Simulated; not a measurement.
# Ag4PtSi2S7, r2SCAN: a self-consistent calculation at fixed positions

Program: an electronic-structure code (development build), plane waves with its own PAW datasets. The cell is a known structure type with other elements put in, at an estimated volume. It was generated, and needn't be a real material.

## Input

Lengths are in Å, energies in eV and positions fractional. Keys for the starting density, mixing and convergence are left out.

```yaml
crystal:
  lattice:
    - [0.0, 5.512033, 0.0]
    - [5.991859, -2.756016, 0.0]
    - [1.284232, 0.0, -8.372957]
  atoms:
    - { symbol: Ag, position: [0.716, 0.42, 0.8605] }
    - { symbol: Ag, position: [0.296, 0.58, 0.1395] }
    - { symbol: Pt, position: [0.0, 0.0, 0.0] }
    - { symbol: Ag, position: [0.1599, 0.2818, 0.564] }
    - { symbol: Ag, position: [0.8781, 0.7182, 0.436] }
    - { symbol: Si, position: [0.4205, 0.851, 0.7157] }
    - { symbol: Si, position: [0.5695, 0.149, 0.2843] }
    - { symbol: S, position: [0.0621, 0.5722, 0.6503] }
    - { symbol: S, position: [0.4899, 0.4278, 0.3497] }
    - { symbol: S, position: [0.3257, 0.1254, 0.7826] }
    - { symbol: S, position: [0.2003, 0.8746, 0.2174] }
    - { symbol: S, position: [0.605, 0.724, 0.9107] }
    - { symbol: S, position: [0.881, 0.276, 0.0893] }
    - { symbol: S, position: [0.721, 0.0, 0.5] }
kpoints:
  mp_grid: { grid: [4, 3, 2], shift: [0.0, 0.0, 0.5] }
magnetization:
  spin_polarized: false
scf:
  occupations: { method: fermi_dirac }
  lower_state_search: "off"
hamiltonian:
  pseudopotentials: { kind: paw }
  xc: r2scan
basis:
  ecutwfc: 500
```

## Result

- Free energy: -50575.1356 eV per cell, -3612.5097 eV per atom (its zero depends on the PAW datasets)
- Energy extrapolated to zero smearing: -50575.0635 eV per cell
- Valence electrons: 144
- k-points at the start of the run: 12
- Spin: not polarised

Electrons near each atom are the smooth valence density's integral over a sphere (radii in Å: Ag 1.40, Pt 1.40, Si 1.40, S 1.32). The spheres may overlap, only waves up to 11 Å⁻¹ are summed, and the values aren't ionic charges.

| Atom | Electrons |
|---|---|
| Ag 1 | 18.30 |
| Ag 2 | 18.30 |
| Pt 3 | 17.05 |
| Ag 4 | 18.31 |
| Ag 5 | 18.31 |
| Si 6 | 3.64 |
| Si 7 | 3.64 |
| S 8 | 5.60 |
| S 9 | 5.60 |
| S 10 | 5.59 |
| S 11 | 5.59 |
| S 12 | 5.58 |
| S 13 | 5.58 |
| S 14 | 5.50 |

Long-wave Fourier components of the smooth valence density, as its integral over the cell times exp(-iG·r), in electrons:

| h k l | d, Å | Re | Im |
|---|---|---|---|
| 0 0 1 | 8.373 | 4.93 | 0.00 |
| 0 1 0 | 5.923 | -16.1 | 0.00 |
| 0 1 1 | 5.223 | 21.5 | 0.00 |
| 1 0 0 | 4.997 | 20.8 | -2.38 |
| 1 -1 0 | 4.997 | 20.8 | -2.38 |
| 0 1 -1 | 4.523 | -16.4 | 0.00 |
| 1 0 1 | 4.417 | -18.5 | 2.27 |
| 1 -1 -1 | 4.417 | -18.5 | 2.27 |
| 0 0 2 | 4.186 | 23.4 | 0.00 |
| 1 -1 1 | 4.175 | 3.40 | 2.49 |
| 1 0 -1 | 4.175 | 3.40 | 2.49 |
| 0 1 2 | 3.693 | 5.21 | 0.00 |
| 1 0 2 | 3.315 | -15.4 | 0.91 |
| 1 -1 -2 | 3.315 | -15.4 | 0.91 |

This state isn't known to be the ground state.
